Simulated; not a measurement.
# V2N2, a composed functional: a self-consistent calculation at fixed positions

Program: an electronic-structure code (development build), plane waves with its own PAW datasets. The cell is disordered. It was generated, and needn't be a real material.

## Input

Lengths are in Å, energies in eV and positions fractional. Keys for the starting density, mixing and convergence are left out.

```yaml
crystal:
  lattice:
    - [3.350669, 0.10539, 0.326969]
    - [-0.350586, 3.237686, -0.192017]
    - [0.784127, -0.191224, 3.529812]
  atoms:
    - { symbol: V, position: [0.717016, 0.441764, 0.565501] }
    - { symbol: V, position: [0.14874, 0.942722, 0.88458] }
    - { symbol: "N", position: [0.56432, 0.835422, 0.243331] }
    - { symbol: "N", position: [0.323873, 0.410738, 0.236204] }
kpoints:
  mp_grid: { grid: [6, 6, 5], shift: [0.0, 0.0, 0.0] }
magnetization:
  spin_polarized: false
scf:
  occupations: { method: methfessel_paxton, width: 0.2458 }
  lower_state_search: "off"
hamiltonian:
  pseudopotentials: { kind: paw }
  xc:
    exchange: { pbe: { weight: 1.0, kappa: 1.197, mu: 0.2021 } }
    correlation: { pbe: { weight: 1.0, beta: 0.0656 } }
basis:
  ecutwfc: 420
```

## Result

- Free energy: -6584.7865 eV per cell, -1646.1966 eV per atom (its zero depends on the PAW datasets)
- Energy extrapolated to zero smearing: -6584.7883 eV per cell
- Valence electrons: 36
- k-points at the start of the run: 92
- Spin: not polarised

Electrons near each atom are the smooth valence density's integral over a sphere (radii in Å: V 1.40, N 1.02). The spheres may overlap, only waves up to 11 Å⁻¹ are summed, and the values aren't ionic charges.

| Atom | Electrons |
|---|---|
| V 1 | 12.92 |
| V 2 | 12.74 |
| N 3 | 5.03 |
| N 4 | 5.05 |

Long-wave Fourier components of the smooth valence density, as its integral over the cell times exp(-iG·r), in electrons:

| h k l | d, Å | Re | Im |
|---|---|---|---|
| 0 0 1 | 3.422 | -1.11 | 2.51 |
| 0 1 0 | 3.230 | -1.09 | 1.04 |
| 1 0 0 | 3.201 | -1.32 | -0.19 |
| 1 0 1 | 2.795 | 4.40 | -5.41 |
| 0 1 -1 | 2.495 | 10.9 | 1.54 |
| 1 -1 0 | 2.324 | 2.64 | -9.29 |
| 1 -1 1 | 2.265 | 12.9 | 0.45 |
| 1 1 0 | 2.226 | 6.44 | -7.76 |
| 0 1 1 | 2.226 | 10.1 | 6.10 |
| 1 0 -1 | 2.050 | 3.77 | -13.6 |
| 1 1 1 | 1.989 | 5.41 | 8.51 |
| 1 1 -1 | 1.764 | -3.47 | -3.40 |
| 1 0 2 | 1.743 | 8.87 | 7.27 |
| 0 0 2 | 1.711 | 0.89 | 0.84 |

This state isn't known to be the ground state.
